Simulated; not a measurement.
# Se4TiTe, B3LYP: a self-consistent calculation at fixed positions

Program: an electronic-structure code (development build), plane waves with its own PAW datasets. The cell is a known structure type with other elements put in, then strained and with its atoms displaced. It was generated, and needn't be a real material.

## Input

Lengths are in Å, energies in eV and positions fractional. Keys for the starting density, mixing and convergence are left out.

```yaml
crystal:
  lattice:
    - [6.53519, 0.018246, 0.152723]
    - [0.010974, 3.696203, 0.057753]
    - [0.155226, 0.097593, 6.387906]
  atoms:
    - { symbol: Se, position: [0.269196, 0.962748, 0.32853] }
    - { symbol: Se, position: [0.777952, 0.957889, 0.613832] }
    - { symbol: Ti, position: [0.004115, 0.985939, 0.018927], spin: 1.0 }
    - { symbol: Se, position: [0.268807, 0.485517, 0.88966] }
    - { symbol: Se, position: [0.77047, 0.428645, 0.133855] }
    - { symbol: Te, position: [0.957465, 0.533785, 0.530812] }
kpoints:
  mp_grid: { grid: [2, 3, 2], shift: [0, 0, 0] }
magnetization:
  spin_polarized: true
scf:
  occupations: { method: fermi_dirac }
hamiltonian:
  pseudopotentials: { kind: paw }
  xc: b3lyp
basis:
  ecutwfc: 420
```

## Result

The hybrid ran on the mesh above. Its free energy and density were then corrected to a 3×5×3 mesh, by adding the change that a BLYP run showed between the two meshes.

- Free energy: -31414.6336 eV per cell, -5235.7723 eV per atom (its zero depends on the PAW datasets)
- Valence electrons: 92
- k-points at the start of the run: 8
- Spin: collinear, with every site's spin moment under 0.01 μB

Electrons near each atom are the smooth valence density's integral over a sphere (radii in Å: Se 1.40, Ti 1.40, Te 1.40). The spheres may overlap, only waves up to 11 Å⁻¹ are summed, and the values aren't ionic charges.

| Atom | Electrons |
|---|---|
| Se 1 | 14.89 |
| Se 2 | 15.79 |
| Ti 3 | 10.78 |
| Se 4 | 14.91 |
| Se 5 | 15.15 |
| Te 6 | 14.57 |

Long-wave Fourier components of the smooth valence density, as its integral over the cell times exp(-iG·r), in electrons:

| h k l | d, Å | Re | Im |
|---|---|---|---|
| 1 0 0 | 6.529 | 24.7 | 3.06 |
| 0 0 1 | 6.380 | -0.16 | -3.51 |
| 1 0 1 | 4.676 | -6.03 | -6.61 |
| 1 0 -1 | 4.459 | -0.80 | -9.99 |
| 0 1 0 | 3.695 | -1.90 | 2.60 |
| 2 0 0 | 3.265 | -27.9 | 16.9 |
| 0 1 1 | 3.241 | -15.2 | -13.9 |
| 1 1 0 | 3.222 | 1.79 | 0.45 |
| 1 -1 0 | 3.209 | -4.15 | -4.03 |
| 0 0 2 | 3.190 | 12.5 | -7.43 |
| 0 1 -1 | 3.156 | -9.11 | -4.09 |
| 2 0 1 | 2.964 | -3.91 | -0.99 |
| 1 1 1 | 2.936 | -12.2 | -7.53 |
| 1 0 2 | 2.922 | 56.9 | -4.31 |

This state isn't known to be the ground state.
